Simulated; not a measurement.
# V2Bi2Se6, r2SCAN: a self-consistent calculation at fixed positions

Program: an electronic-structure code (development build), plane waves with its own PAW datasets. The cell is a known structure type with other elements put in, at an estimated volume. It was generated, and needn't be a real material.

## Input

Lengths are in Å, energies in eV and positions fractional. Keys for the starting density, mixing and convergence are left out.

```yaml
crystal:
  lattice:
    - [3.490997, 6.046582, 0.0]
    - [-3.490997, 6.046582, 0.0]
    - [0.0, 0.0, 5.847856]
  atoms:
    - { symbol: V, position: [0.0, 0.0, 0.0] }
    - { symbol: V, position: [0.0, 0.0, 0.5] }
    - { symbol: Bi, position: [0.3333, 0.3334, 0.75] }
    - { symbol: Bi, position: [0.6666, 0.6667, 0.25] }
    - { symbol: Se, position: [0.1684, 0.1684, 0.25] }
    - { symbol: Se, position: [0.8316, 0.3368, 0.75] }
    - { symbol: Se, position: [0.6632, 0.1684, 0.25] }
    - { symbol: Se, position: [0.8316, 0.8316, 0.75] }
    - { symbol: Se, position: [0.1684, 0.6632, 0.25] }
    - { symbol: Se, position: [0.3368, 0.8316, 0.75] }
kpoints:
  mp_grid: { grid: [3, 3, 3], shift: [0.0, 0.0, 0.0] }
magnetization:
  spin_polarized: false
scf:
  occupations: { method: cold, width: 0.0723 }
  lower_state_search: "off"
hamiltonian:
  pseudopotentials: { kind: paw }
  xc: r2scan
basis:
  ecutwfc: 500
```

## Result

- Free energy: -63526.9024 eV per cell, -6352.6902 eV per atom (its zero depends on the PAW datasets)
- Energy extrapolated to zero smearing: -63526.9024 eV per cell
- Valence electrons: 152
- k-points at the start of the run: 8
- Spin: not polarised

Electrons near each atom are the smooth valence density's integral over a sphere (radii in Å: V 1.40, Bi 1.40, Se 1.40). The spheres may overlap, only waves up to 11 Å⁻¹ are summed, and the values aren't ionic charges.

| Atom | Electrons |
|---|---|
| V 1 | 12.27 |
| V 2 | 12.27 |
| Bi 3 | 12.45 |
| Bi 4 | 12.45 |
| Se 5 | 14.97 |
| Se 6 | 14.97 |
| Se 7 | 14.97 |
| Se 8 | 14.97 |
| Se 9 | 14.97 |
| Se 10 | 14.97 |

Long-wave Fourier components of the smooth valence density, as its integral over the cell times exp(-iG·r), in electrons:

| h k l | d, Å | Re | Im |
|---|---|---|---|
| 0 1 0 | 6.047 | 23.7 | 0.00 |
| 1 0 0 | 6.047 | 23.7 | 0.00 |
| 1 1 0 | 6.047 | 23.7 | 0.00 |
| 0 1 1 | 4.204 | -5.08 | -0.01 |
| 0 1 -1 | 4.204 | 5.08 | 0.01 |
| 1 0 1 | 4.204 | -5.08 | 0.01 |
| 1 0 -1 | 4.204 | 5.08 | -0.01 |
| 1 1 1 | 4.204 | 5.08 | 0.00 |
| 1 1 -1 | 4.204 | -5.08 | 0.00 |
| 1 -1 0 | 3.491 | 12.3 | 0.01 |
| 1 2 0 | 3.491 | 12.3 | -0.01 |
| 2 1 0 | 3.491 | 12.3 | 0.01 |
| 0 2 0 | 3.023 | -23.9 | 0.00 |
| 2 0 0 | 3.023 | -23.9 | 0.00 |

This state isn't known to be the ground state.
